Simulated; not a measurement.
# S8Na4As3, LDA: a self-consistent calculation at fixed positions

Program: an electronic-structure code (development build), plane waves with its own PAW datasets. The cell is a crystal's, with a point defect. It was generated, and needn't be a real material.

## Input

Lengths are in Å, energies in eV and positions fractional. Keys for the starting density, mixing and convergence are left out.

```yaml
crystal:
  lattice:
    - [4.156054, 0.017179, 4.120101]
    - [-0.018069, 11.354189, 0.064967]
    - [-3.760216, 0.029779, 4.146862]
  atoms:
    - { symbol: S, position: [0.597525, 0.122648, 0.22488] }
    - { symbol: S, position: [0.412647, 0.625085, 0.266306] }
    - { symbol: S, position: [0.405581, 0.880935, 0.776176] }
    - { symbol: S, position: [0.612933, 0.375213, 0.715612] }
    - { symbol: Na, position: [0.506548, 0.126756, 0.725894] }
    - { symbol: Na, position: [0.489402, 0.625002, 0.762826] }
    - { symbol: Na, position: [0.492924, 0.875297, 0.267337] }
    - { symbol: Na, position: [0.512469, 0.378592, 0.228143] }
    - { symbol: S, position: [0.030342, 0.153806, 0.645943] }
    - { symbol: S, position: [0.981247, 0.667365, 0.87837] }
    - { symbol: S, position: [0.9845, 0.840243, 0.376368] }
    - { symbol: S, position: [0.016755, 0.333939, 0.141223] }
    - { symbol: As, position: [0.977937, 0.143445, 0.230875] }
    - { symbol: As, position: [0.051347, 0.648138, 0.269785] }
    - { symbol: As, position: [0.965658, 0.355893, 0.726562] }
kpoints:
  mp_grid: { grid: [3, 2, 3], shift: [0.5, 0.5, 0.5] }
magnetization:
  spin_polarized: false
scf:
  occupations: { method: fermi_dirac }
  lower_state_search: "off"
hamiltonian:
  pseudopotentials: { kind: paw }
  xc: lda
total_charge: 2
basis:
  ecutwfc: 420
```

## Result

- Free energy: -27154.8943 eV per cell, -1810.3263 eV per atom (its zero depends on the PAW datasets)
- Energy extrapolated to zero smearing: -27154.6624 eV per cell
- Valence electrons: 127
- k-points at the start of the run: 9
- Spin: not polarised

Electrons near each atom are the smooth valence density's integral over a sphere (radii in Å: S 1.32, Na 1.40, As 1.40). The spheres may overlap, only waves up to 11 Å⁻¹ are summed, and the values aren't ionic charges.

| Atom | Electrons |
|---|---|
| S 1 | 5.16 |
| S 2 | 5.27 |
| S 3 | 4.80 |
| S 4 | 5.34 |
| Na 5 | 8.26 |
| Na 6 | 8.24 |
| Na 7 | 8.25 |
| Na 8 | 8.24 |
| S 9 | 5.16 |
| S 10 | 5.00 |
| S 11 | 4.94 |
| S 12 | 5.27 |
| As 13 | 14.04 |
| As 14 | 14.16 |
| As 15 | 14.12 |

Long-wave Fourier components of the smooth valence density, as its integral over the cell times exp(-iG·r), in electrons:

| h k l | d, Å | Re | Im |
|---|---|---|---|
| 0 1 0 | 11.354 | -7.93 | -11.0 |
| 1 0 0 | 5.846 | 9.25 | 0.87 |
| 0 2 0 | 5.677 | -17.5 | -12.6 |
| 0 0 1 | 5.592 | -2.06 | -12.9 |
| 1 1 0 | 5.209 | 6.83 | -9.09 |
| 1 -1 0 | 5.186 | -20.1 | 11.2 |
| 0 1 1 | 5.037 | 6.41 | -8.04 |
| 0 1 -1 | 4.996 | -13.9 | 6.60 |
| 1 0 1 | 4.134 | -5.31 | -10.6 |
| 1 2 0 | 4.084 | -21.0 | -10.3 |
| 1 -2 0 | 4.062 | -10.3 | 10.4 |
| 0 2 1 | 4.005 | -9.01 | 1.23 |
| 0 2 -1 | 3.963 | 8.95 | -4.88 |
| 1 0 -1 | 3.954 | 2.95 | 10.8 |

This state isn't known to be the ground state.
